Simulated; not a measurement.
# Rh9Sc3, r2SCAN: a self-consistent calculation at fixed positions

Program: an electronic-structure code (development build), plane waves with its own PAW datasets. The cell is a slab in vacuum. It was generated, and needn't be a real material.

## Input

Lengths are in Å, energies in eV and positions fractional. Keys for the starting density, mixing and convergence are left out.

```yaml
crystal:
  lattice:
    - [3.916584, 0.0, 0.0]
    - [-0.052363, 3.906705, 0.0]
    - [0.0, 0.0, 27.1600528]
  atoms:
    - { symbol: Rh, position: [0.495704, 0.014888, 0.39167797] }
    - { symbol: Rh, position: [0.516764, 0.995119, 0.53800887] }
    - { symbol: Rh, position: [0.503884, 0.016648, 0.68704037] }
    - { symbol: Rh, position: [0.509656, 0.508142, 0.31799192] }
    - { symbol: Rh, position: [0.516924, 0.508375, 0.465228] }
    - { symbol: Rh, position: [0.501426, 0.526445, 0.61350245] }
    - { symbol: Rh, position: [0.969643, 0.5079, 0.38950795] }
    - { symbol: Rh, position: [0.014561, 0.488297, 0.53906504] }
    - { symbol: Rh, position: [0.010827, 0.517521, 0.68551915] }
    - { symbol: Sc, position: [0.002188, 0.014663, 0.31295963] }
    - { symbol: Sc, position: [0.050658, 0.017297, 0.46791293] }
    - { symbol: Sc, position: [0.015325, 0.992948, 0.61268843] }
kpoints:
  mp_grid: { grid: [5, 5, 1], shift: [0.0, 0.0, 0.0] }
magnetization:
  spin_polarized: false
scf:
  occupations: { method: gaussian, width: 0.0528 }
  lower_state_search: "off"
hamiltonian:
  pseudopotentials: { kind: paw }
  xc: r2scan
efield:
  axis: 3
  dipole_correction: true
basis:
  ecutwfc: 500
```

## Result

- Free energy: -64161.9249 eV per cell, -5346.8271 eV per atom (its zero depends on the PAW datasets)
- Energy extrapolated to zero smearing: -64161.9187 eV per cell
- Valence electrons: 186
- k-points at the start of the run: 13
- Spin: not polarised

Electrons near each atom are the smooth valence density's integral over a sphere (radii in Å: Rh 1.40, Sc 1.40). The spheres may overlap, only waves up to 11 Å⁻¹ are summed, and the values aren't ionic charges.

| Atom | Electrons |
|---|---|
| Rh 1 | 16.29 |
| Rh 2 | 16.35 |
| Rh 3 | 16.10 |
| Rh 4 | 16.25 |
| Rh 5 | 16.34 |
| Rh 6 | 16.32 |
| Rh 7 | 16.30 |
| Rh 8 | 16.35 |
| Rh 9 | 16.12 |
| Sc 10 | 9.49 |
| Sc 11 | 9.81 |
| Sc 12 | 9.78 |

Long-wave Fourier components of the smooth valence density, as the integral over the cell of the density times exp(-iG·r), in electrons:

| h k l | d, Å | Re | Im |
|---|---|---|---|
| 0 0 1 | 27.160 | -132 | 4.65 |
| 0 0 2 | 13.580 | 23.2 | -2.37 |
| 0 0 3 | 9.053 | 38.8 | -3.61 |
| 0 0 4 | 6.790 | -21.7 | 3.72 |
| 0 0 5 | 5.432 | -19.3 | 4.99 |
| 0 0 6 | 4.527 | 23.0 | -14.3 |
| 1 0 0 | 3.916 | -16.2 | 0.68 |
| 0 1 0 | 3.907 | -15.5 | 1.23 |
| 0 0 7 | 3.880 | 6.35 | 15.0 |
| 1 0 1 | 3.876 | 14.4 | 2.41 |
| 1 0 -1 | 3.876 | 9.08 | -3.00 |
| 0 1 1 | 3.867 | 9.14 | 2.15 |
| 0 1 -1 | 3.867 | 13.0 | -3.68 |
| 1 0 2 | 3.763 | -5.66 | -2.73 |

This state isn't known to be the ground state.
